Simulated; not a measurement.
# Rh4Pr2, a composed functional: a self-consistent calculation at fixed positions

Program: an electronic-structure code (development build), plane waves with its own PAW datasets. The cell is a known structure type with other elements put in, at an estimated volume. It was generated, and needn't be a real material.

## Input

Lengths are in Å, energies in eV and positions fractional. Keys for the starting density, mixing and convergence are left out.

```yaml
crystal:
  lattice:
    - [0.0, 3.816862, 3.816862]
    - [3.816862, 0.0, 3.816862]
    - [3.816862, 3.816862, 0.0]
  atoms:
    - { symbol: Rh, position: [0.625, 0.625, 0.625] }
    - { symbol: Rh, position: [0.125, 0.625, 0.625] }
    - { symbol: Rh, position: [0.625, 0.625, 0.125] }
    - { symbol: Rh, position: [0.625, 0.125, 0.625] }
    - { symbol: Pr, position: [0.0, 0.0, 0.0] }
    - { symbol: Pr, position: [0.25, 0.25, 0.25] }
kpoints:
  mp_grid: { grid: [4, 4, 4], shift: [0.0, 0.0, 0.0] }
magnetization:
  spin_polarized: false
scf:
  occupations: { method: tetrahedron }
  lower_state_search: "off"
hamiltonian:
  pseudopotentials: { kind: paw }
  xc: { exchange: { b88: 0.32, rpw86: 0.68 }, correlation: pbe }
basis:
  ecutwfc: 420
```

## Result

- Free energy: -39721.1822 eV per cell, -6620.1970 eV per atom (its zero depends on the PAW datasets)
- Valence electrons: 94
- k-points at the start of the run: 8
- Spin: not polarised

Electrons near each atom are the smooth valence density's integral over a sphere (radii in Å: Rh 1.40, Pr 1.40). The spheres may overlap, only waves up to 11 Å⁻¹ are summed, and the values aren't ionic charges.

| Atom | Electrons |
|---|---|
| Rh 1 | 16.33 |
| Rh 2 | 16.33 |
| Rh 3 | 16.33 |
| Rh 4 | 16.33 |
| Pr 5 | 10.52 |
| Pr 6 | 10.52 |

Long-wave Fourier components of the smooth valence density, as its integral over the cell times exp(-iG·r), in electrons:

| h k l | d, Å | Re | Im |
|---|---|---|---|
| 0 0 1 | 4.407 | -10.7 | 10.7 |
| 0 1 0 | 4.407 | -10.7 | 10.7 |
| 1 0 0 | 4.407 | -10.7 | 10.7 |
| 1 1 1 | 4.407 | -10.7 | -10.7 |
| 0 1 -1 | 2.699 | 9.31 | 0.00 |
| 1 0 -1 | 2.699 | 9.31 | 0.00 |
| 1 1 2 | 2.699 | 9.31 | 0.00 |
| 1 2 1 | 2.699 | 9.31 | 0.00 |
| 1 -1 0 | 2.699 | 9.31 | 0.00 |
| 2 1 1 | 2.699 | 9.31 | 0.00 |
| 0 1 2 | 2.302 | 15.0 | 15.0 |
| 0 2 1 | 2.302 | 15.0 | 15.0 |
| 1 0 2 | 2.302 | 15.0 | 15.0 |
| 1 1 -1 | 2.302 | 15.0 | -15.0 |

This state isn't known to be the ground state.
